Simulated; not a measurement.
# RbCuF3, a composed functional: a self-consistent calculation at fixed positions

Program: an electronic-structure code (development build), plane waves with its own PAW datasets. The cell is a known structure type with other elements put in, then strained and with its atoms displaced. It was generated, and needn't be a real material.

## Input

Lengths are in Å, energies in eV and positions fractional. Keys for the starting density, mixing and convergence are left out.

```yaml
crystal:
  lattice:
    - [4.390553, -0.020267, -0.054828]
    - [-0.020267, 4.225457, 0.016581]
    - [-0.054828, 0.016581, 4.29956]
  atoms:
    - { symbol: Rb, position: [0.969789, 0.018768, 0.010287] }
    - { symbol: Cu, position: [0.45758, 0.495678, 0.532724] }
    - { symbol: F, position: [0.06733, 0.508181, 0.496746] }
    - { symbol: F, position: [0.520788, 0.962294, 0.515427] }
    - { symbol: F, position: [0.545124, 0.495188, 0.00198] }
kpoints:
  mp_grid: { grid: [4, 4, 4], shift: [0.0, 0.5, 0.0] }
magnetization:
  spin_polarized: false
scf:
  occupations: { method: fermi_dirac }
  lower_state_search: "off"
hamiltonian:
  pseudopotentials: { kind: paw }
  xc:
    exchange: { pbe: { weight: 1.0, kappa: 0.953, mu: 0.2288 } }
    correlation: lyp
basis:
  ecutwfc: 420
```

## Result

- Free energy: -12339.8677 eV per cell, -2467.9735 eV per atom (its zero depends on the PAW datasets)
- Energy extrapolated to zero smearing: -12339.8129 eV per cell
- Valence electrons: 49
- k-points at the start of the run: 32
- Spin: not polarised

Electrons near each atom are the smooth valence density's integral over a sphere (radii in Å: Rb 1.40, Cu 1.40, F 0.96). The spheres may overlap, only waves up to 11 Å⁻¹ are summed, and the values aren't ionic charges.

| Atom | Electrons |
|---|---|
| Rb 1 | 7.49 |
| Cu 2 | 18.89 |
| F 3 | 6.75 |
| F 4 | 6.66 |
| F 5 | 6.66 |

Long-wave Fourier components of the smooth valence density, as its integral over the cell times exp(-iG·r), in electrons:

| h k l | d, Å | Re | Im |
|---|---|---|---|
| 1 0 0 | 4.389 | -16.4 | -3.17 |
| 0 0 1 | 4.298 | -16.2 | 3.32 |
| 0 1 0 | 4.225 | -16.8 | 0.49 |
| 1 0 -1 | 3.111 | 12.3 | 11.5 |
| 1 -1 0 | 3.058 | 13.1 | 7.06 |
| 1 0 1 | 3.033 | 13.6 | 3.97 |
| 1 1 0 | 3.030 | 13.0 | 5.06 |
| 0 1 1 | 3.025 | 12.9 | -4.37 |
| 0 1 -1 | 3.002 | 12.9 | 0.66 |
| 1 -1 -1 | 2.519 | 5.03 | -9.23 |
| 1 1 -1 | 2.491 | 5.38 | -8.40 |
| 1 -1 1 | 2.465 | 3.36 | -5.11 |
| 1 1 1 | 2.463 | 3.89 | -4.50 |
| 2 0 0 | 2.195 | 23.6 | 0.32 |

This state isn't known to be the ground state.
